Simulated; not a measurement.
# F4B4, CAM-B3LYP: a self-consistent calculation at fixed positions

Program: an electronic-structure code (development build), plane waves with its own PAW datasets. The cell is a known structure type with other elements put in, then strained and with its atoms displaced. It was generated, and needn't be a real material.

## Input

Lengths are in Å, energies in eV and positions fractional. Keys for the starting density, mixing and convergence are left out.

```yaml
crystal:
  lattice:
    - [4.607121, -0.028164, -0.044571]
    - [-0.018206, 2.982198, -0.02228]
    - [-0.047415, -0.036664, 4.987301]
  atoms:
    - { symbol: F, position: [0.011561, 0.234114, 0.180895] }
    - { symbol: F, position: [0.504211, 0.779531, 0.680851] }
    - { symbol: F, position: [0.513059, 0.236006, 0.338631] }
    - { symbol: F, position: [0.027142, 0.745383, 0.824386] }
    - { symbol: B, position: [0.188863, 0.286551, 0.606855] }
    - { symbol: B, position: [0.283766, 0.7765, 0.063354] }
    - { symbol: B, position: [0.71069, 0.204704, 0.862567] }
    - { symbol: B, position: [0.756919, 0.716598, 0.411478] }
kpoints:
  mp_grid: { grid: [3, 4, 2], shift: [0, 0, 0] }
magnetization:
  spin_polarized: false
scf:
  occupations: { method: cold, width: 0.0132 }
hamiltonian:
  pseudopotentials: { kind: paw }
  xc: cam_b3lyp
basis:
  ecutwfc: 420
```

## Result

The hybrid ran on the mesh above. Its free energy and density were then corrected to a 4×6×4 mesh, by adding the change that a BLYP run showed between the two meshes.

- Free energy: -3844.4601 eV per cell, -480.5575 eV per atom (its zero depends on the PAW datasets)
- Valence electrons: 40
- k-points at the start of the run: 14
- Spin: not polarised

Electrons near each atom are the smooth valence density's integral over a sphere (radii in Å: F 0.96, B 1.15). The spheres may overlap, only waves up to 11 Å⁻¹ are summed, and the values aren't ionic charges.

| Atom | Electrons |
|---|---|
| F 1 | 6.74 |
| F 2 | 6.82 |
| F 3 | 6.76 |
| F 4 | 6.82 |
| B 5 | 2.15 |
| B 6 | 2.34 |
| B 7 | 2.19 |
| B 8 | 2.26 |

Long-wave Fourier components of the smooth valence density, as its integral over the cell times exp(-iG·r), in electrons:

| h k l | d, Å | Re | Im |
|---|---|---|---|
| 0 0 1 | 4.986 | -0.62 | 1.13 |
| 1 0 0 | 4.606 | -0.12 | -0.67 |
| 1 0 -1 | 3.417 | 8.38 | -1.12 |
| 1 0 1 | 3.351 | 9.74 | -1.81 |
| 0 1 0 | 2.982 | 1.79 | -0.18 |
| 0 1 -1 | 2.576 | 15.5 | 0.95 |
| 0 1 1 | 2.542 | -15.5 | 0.78 |
| 1 -1 0 | 2.517 | -1.89 | 0.28 |
| 0 0 2 | 2.493 | -10.3 | 0.90 |
| 1 1 0 | 2.489 | -0.35 | -0.19 |
| 2 0 0 | 2.303 | 16.1 | -3.19 |
| 1 -1 1 | 2.249 | -1.20 | -1.25 |
| 1 1 -1 | 2.248 | 2.99 | -0.22 |
| 1 -1 -1 | 2.245 | -1.15 | 2.10 |

This state isn't known to be the ground state.
